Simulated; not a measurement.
# C2H6, r2SCAN: a self-consistent calculation at fixed positions

Program: an electronic-structure code (development build), plane waves with its own PAW datasets. The system is an isolated atom, molecule or cluster in a periodic box.

## Input

Lengths are in Å, energies in eV and positions fractional. Keys for the starting density, mixing and convergence are left out.

```yaml
crystal:
  lattice:
    - [10.044882, 0.0, 0.0]
    - [0.0, 9.409141, 0.0]
    - [0.0, 0.0, 9.229876]
  atoms:
    - { symbol: C, position: [0.417798894, 0.538085425, 0.447085977] }
    - { symbol: C, position: [0.567686925, 0.489810088, 0.498229628] }
    - { symbol: H, position: [0.355175198, 0.541868012, 0.532214458] }
    - { symbol: H, position: [0.391274825, 0.450344658, 0.388743918] }
    - { symbol: H, position: [0.42648702, 0.620826916, 0.386537469] }
    - { symbol: H, position: [0.580191388, 0.502995394, 0.613462531] }
    - { symbol: H, position: [0.592646465, 0.379173084, 0.472108771] }
    - { symbol: H, position: [0.644824802, 0.549009242, 0.432841065] }
kpoints:
  mp_grid: { grid: [1, 1, 1], shift: [0.0, 0.0, 0.0] }
magnetization:
  spin_polarized: false
scf:
  occupations: { method: fermi_dirac }
  lower_state_search: "off"
hamiltonian:
  pseudopotentials: { kind: paw }
  xc: r2scan
basis:
  ecutwfc: 500
```

## Result

- Free energy: -599.7197 eV per cell, -74.9650 eV per atom (its zero depends on the PAW datasets)
- Energy extrapolated to zero smearing: -599.7197 eV per cell
- Valence electrons: 14
- k-points at the start of the run: 1
- Spin: not polarised

Electrons near each atom are the smooth valence density's integral over a sphere (radii in Å: C 1.06, H 0.66). The spheres may overlap, only waves up to 11 Å⁻¹ are summed, and the values aren't ionic charges.

| Atom | Electrons |
|---|---|
| C 1 | 4.82 |
| C 2 | 4.47 |
| H 3 | 0.99 |
| H 4 | 0.98 |
| H 5 | 1.06 |
| H 6 | 0.90 |
| H 7 | 0.88 |
| H 8 | 0.84 |

Long-wave Fourier components of the smooth valence density, as its integral over the cell times exp(-iG·r), in electrons:

| h k l | d, Å | Re | Im |
|---|---|---|---|
| 1 0 0 | 10.045 | -11.2 | -0.35 |
| 0 1 0 | 9.409 | -12.6 | 0.93 |
| 0 0 1 | 9.230 | -12.3 | -2.25 |
| 1 1 0 | 6.867 | 11.0 | -0.40 |
| 1 -1 0 | 6.867 | 9.15 | 0.98 |
| 1 0 1 | 6.796 | 8.89 | 1.93 |
| 1 0 -1 | 6.796 | 10.9 | -1.61 |
| 0 1 1 | 6.589 | 11.5 | 1.15 |
| 0 1 -1 | 6.589 | 10.6 | -2.62 |
| 1 1 1 | 5.509 | -9.24 | -1.24 |
| 1 1 -1 | 5.509 | -10.2 | 2.02 |
| 1 -1 1 | 5.509 | -6.77 | -2.00 |
| 1 -1 -1 | 5.509 | -9.32 | 0.65 |
| 2 0 0 | 5.022 | 4.95 | 0.38 |

This state isn't known to be the ground state.
